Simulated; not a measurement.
# Ge2Er2Ti2, PBE: a self-consistent calculation at fixed positions

Program: an electronic-structure code (development build), plane waves with its own PAW datasets. The cell is a known structure type with other elements put in, at an estimated volume. It was generated, and needn't be a real material.

## Input

Lengths are in Å, energies in eV and positions fractional. Keys for the starting density, mixing and convergence are left out.

```yaml
crystal:
  lattice:
    - [4.14186027, 0.0, 0.0]
    - [0.0, 4.14186027, 0.0]
    - [0.0, 0.0, 6.78804881]
  atoms:
    - { symbol: Ge, position: [0.0, 0.5, 0.81] }
    - { symbol: Ge, position: [0.5, 0.0, 0.19] }
    - { symbol: Er, position: [0.0, 0.5, 0.31], spin: 3.0 }
    - { symbol: Er, position: [0.5, 0.0, 0.69], spin: 3.0 }
    - { symbol: Ti, position: [0.0, 0.0, 0.0], spin: -1.0 }
    - { symbol: Ti, position: [0.5, 0.5, 0.0], spin: -1.0 }
kpoints:
  mp_grid: { grid: [4, 4, 3], shift: [0.0, 0.0, 0.0] }
magnetization:
  spin_polarized: true
  magnetic_field: 10.83
scf:
  occupations: { method: fermi_dirac }
hamiltonian:
  pseudopotentials: { kind: paw }
  xc: pbe
basis:
  ecutwfc: 420
```

## Result

- Free energy: -37765.5106 eV per cell, -6294.2518 eV per atom (its zero depends on the PAW datasets)
- Energy extrapolated to zero smearing: -37765.3240 eV per cell
- Valence electrons: 96
- k-points at the start of the run: 26 (the crystal's symmetry wasn't imposed)
- Spin: collinear
- Total spin moment of the cell: about 5.0 μB

Electrons near each atom are the smooth valence density's integral over a sphere (radii in Å: Ge 1.40, Er 1.40, Ti 1.40). The spheres may overlap, only waves up to 11 Å⁻¹ are summed, and the values aren't ionic charges. The spin moments are the program's own, from other spheres that don't overlap.

| Atom | Electrons | Spin moment, μB |
|---|---|---|
| Ge 1 | 13.48 | 0.00 |
| Ge 2 | 13.48 | 0.00 |
| Er 3 | 20.07 | 2.53 |
| Er 4 | 20.07 | 2.53 |
| Ti 5 | 11.48 | -0.04 |
| Ti 6 | 11.48 | -0.04 |

Long-wave Fourier components of the smooth valence density, as its integral over the cell times exp(-iG·r), in electrons:

| h k l | d, Å | Re | Im |
|---|---|---|---|
| 0 0 1 | 6.788 | 16.4 | 0.00 |
| 0 1 1 | 3.536 | 0.00 | 9.93 |
| 0 1 -1 | 3.536 | 0.00 | -9.93 |
| 1 0 1 | 3.536 | 0.00 | -9.93 |
| 1 0 -1 | 3.536 | 0.00 | 9.93 |
| 0 0 2 | 3.394 | -21.9 | 0.00 |
| 1 1 0 | 2.929 | -33.3 | 0.00 |
| 1 -1 0 | 2.929 | -33.3 | 0.00 |
| 1 1 1 | 2.689 | 16.5 | 0.00 |
| 1 1 -1 | 2.689 | 16.5 | 0.00 |
| 1 -1 1 | 2.689 | 16.5 | 0.00 |
| 1 -1 -1 | 2.689 | 16.5 | 0.00 |
| 0 1 2 | 2.625 | 0.00 | -30.3 |
| 0 1 -2 | 2.625 | 0.00 | 30.3 |

This state isn't known to be the ground state. An open f shell has many self-consistent states, and a run often ends in a higher one.
